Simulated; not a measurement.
# Sn2Rh6La2, a composed functional +U: a self-consistent calculation at fixed positions

Program: an electronic-structure code (development build), plane waves with its own PAW datasets. The cell is a slab in vacuum. It was generated, and needn't be a real material.

## Input

Lengths are in Å, energies in eV and positions fractional. Keys for the starting density, mixing and convergence are left out.

```yaml
crystal:
  lattice:
    - [4.883763, 0.0, 0.0]
    - [-0.192006, -4.567102, 0.0]
    - [0.0, 0.0, 19.792048]
  atoms:
    - { symbol: Sn, position: [0.546564, 0.487426, 0.181129] }
    - { symbol: Sn, position: [0.520483, 0.461249, 0.414263] }
    - { symbol: Rh, position: [0.003847, 0.497647, 0.164835] }
    - { symbol: Rh, position: [0.000503, 0.431806, 0.403812] }
    - { symbol: Rh, position: [0.511448, 0.466293, 0.053522] }
    - { symbol: Rh, position: [0.515147, 0.483174, 0.289214] }
    - { symbol: Rh, position: [0.485733, 0.967977, 0.176184] }
    - { symbol: Rh, position: [0.518097, 0.972961, 0.405027] }
    - { symbol: La, position: [0.015865, 0.992896, 0.061816] }
    - { symbol: La, position: [0.022676, 0.984554, 0.294922] }
kpoints:
  mp_grid: { grid: [4, 4, 1], shift: [0.0, 0.0, 0.0] }
magnetization:
  spin_polarized: false
scf:
  occupations: { method: fermi_dirac, width: 0.0209 }
  lower_state_search: "off"
hamiltonian:
  pseudopotentials: { kind: paw }
  xc:
    exchange: { pbe: { weight: 1.0, kappa: 0.893, mu: 0.1106 } }
    correlation: pbe
  hubbard:
    projectors: all-electron-ortho-atomic
    sites: [{ species: Rh, l: d, u: 1.58, j: 0.59 }]
basis:
  ecutwfc: 420
```

## Result

- Free energy: -62044.7407 eV per cell, -6204.4741 eV per atom (its zero depends on the PAW datasets)
- Energy extrapolated to zero smearing: -62044.7367 eV per cell
- Valence electrons: 152
- k-points at the start of the run: 10
- Spin: not polarised

Electrons near each atom are the smooth valence density's integral over a sphere (radii in Å: Sn 1.40, Rh 1.40, La 1.40). The spheres may overlap, only waves up to 11 Å⁻¹ are summed, and the values aren't ionic charges.

| Atom | Electrons |
|---|---|
| Sn 1 | 13.56 |
| Sn 2 | 13.05 |
| Rh 3 | 16.37 |
| Rh 4 | 16.25 |
| Rh 5 | 16.06 |
| Rh 6 | 16.55 |
| Rh 7 | 16.49 |
| Rh 8 | 16.47 |
| La 9 | 8.09 |
| La 10 | 8.09 |

Eigenvalues of the Hubbard occupation matrices (for one spin):

- Rh 3 4d: 0.83 0.84 0.86 0.88 0.90
- Rh 4 4d: 0.81 0.82 0.88 0.88 0.92
- Rh 5 4d: 0.85 0.85 0.87 0.88 0.90
- Rh 6 4d: 0.82 0.84 0.88 0.88 0.92
- Rh 7 4d: 0.83 0.84 0.86 0.88 0.92
- Rh 8 4d: 0.82 0.83 0.87 0.88 0.93

Long-wave Fourier components of the smooth valence density, as its integral over the cell times exp(-iG·r), in electrons:

| h k l | d, Å | Re | Im |
|---|---|---|---|
| 0 0 1 | 19.792 | 0.93 | -104 |
| 0 0 2 | 9.896 | -11.1 | 0.44 |
| 0 0 3 | 6.597 | -6.41 | -40.6 |
| 0 0 4 | 4.948 | -26.6 | 25.4 |
| 1 0 0 | 4.880 | -35.6 | 5.25 |
| 1 0 1 | 4.738 | 3.71 | 22.6 |
| 1 0 -1 | 4.738 | -3.23 | -25.9 |
| 0 1 0 | 4.567 | -34.1 | -7.69 |
| 0 1 1 | 4.450 | -6.11 | 26.3 |
| 0 1 -1 | 4.450 | 0.58 | -19.5 |
| 1 0 2 | 4.376 | 2.03 | -1.42 |
| 1 0 -2 | 4.376 | 5.01 | 1.52 |
| 0 1 2 | 4.147 | 7.08 | -2.55 |
| 0 1 -2 | 4.147 | -3.68 | -6.51 |

This state isn't known to be the ground state.
